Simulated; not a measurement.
# O6LiBa2Mo, PBE: a self-consistent calculation at fixed positions

Program: an electronic-structure code (development build), plane waves with its own PAW datasets. The cell is a known structure type with other elements put in, at an estimated volume. It was generated, and needn't be a real material.

## Input

Lengths are in Å, energies in eV and positions fractional. Keys for the starting density, mixing and convergence are left out.

```yaml
crystal:
  lattice:
    - [0.0, 5.688795, 0.0]
    - [5.688795, 0.0, 0.0]
    - [2.844398, 2.844398, -4.027725]
  atoms:
    - { symbol: O, position: [0.275, 0.211, 0.0] }
    - { symbol: O, position: [0.211, 0.725, 0.0] }
    - { symbol: O, position: [0.725, 0.789, 0.0] }
    - { symbol: O, position: [0.789, 0.275, 0.0] }
    - { symbol: Li, position: [0.5, 0.5, 0.0] }
    - { symbol: Ba, position: [0.75, 0.25, 0.5] }
    - { symbol: Ba, position: [0.25, 0.75, 0.5] }
    - { symbol: Mo, position: [0.0, 0.0, 0.0] }
    - { symbol: O, position: [0.223, 0.223, 0.554] }
    - { symbol: O, position: [0.777, 0.777, 0.446] }
kpoints:
  mp_grid: { grid: [4, 4, 5], shift: [0.5, 0.5, 0.5] }
magnetization:
  spin_polarized: false
scf:
  occupations: { method: fermi_dirac }
  lower_state_search: "off"
hamiltonian:
  pseudopotentials: { kind: paw }
  xc: pbe
basis:
  ecutwfc: 420
```

## Result

- Free energy: -20472.0800 eV per cell, -2047.2080 eV per atom (its zero depends on the PAW datasets)
- Energy extrapolated to zero smearing: -20471.9658 eV per cell
- Valence electrons: 73
- k-points at the start of the run: 40
- Spin: not polarised

Electrons near each atom are the smooth valence density's integral over a sphere (radii in Å: O 0.95, Li 1.40, Ba 1.40, Mo 1.40). The spheres may overlap, only waves up to 11 Å⁻¹ are summed, and the values aren't ionic charges.

| Atom | Electrons |
|---|---|
| O 1 | 5.65 |
| O 2 | 5.65 |
| O 3 | 5.65 |
| O 4 | 5.65 |
| Li 5 | 3.25 |
| Ba 6 | 7.43 |
| Ba 7 | 7.43 |
| Mo 8 | 14.07 |
| O 9 | 5.75 |
| O 10 | 5.75 |

Long-wave Fourier components of the smooth valence density, as its integral over the cell times exp(-iG·r), in electrons:

| h k l | d, Å | Re | Im |
|---|---|---|---|
| 0 1 1 | 4.647 | 10.8 | 0.00 |
| 1 0 0 | 4.647 | 10.8 | 0.00 |
| 0 1 0 | 4.647 | 10.8 | 0.00 |
| 1 0 1 | 4.647 | 10.8 | 0.00 |
| 0 0 1 | 4.028 | 12.1 | 0.00 |
| 1 1 1 | 4.023 | 10.7 | 0.00 |
| 1 -1 0 | 4.023 | 10.7 | 0.00 |
| 1 1 0 | 2.846 | 6.30 | 0.00 |
| 1 1 2 | 2.846 | 6.30 | 0.00 |
| 1 -1 1 | 2.846 | 6.30 | 0.00 |
| 1 -1 -1 | 2.846 | 6.30 | 0.00 |
| 0 2 1 | 2.844 | 7.91 | 0.00 |
| 2 0 1 | 2.844 | 7.91 | 0.00 |
| 0 1 2 | 2.428 | 1.08 | 0.00 |

This state isn't known to be the ground state.
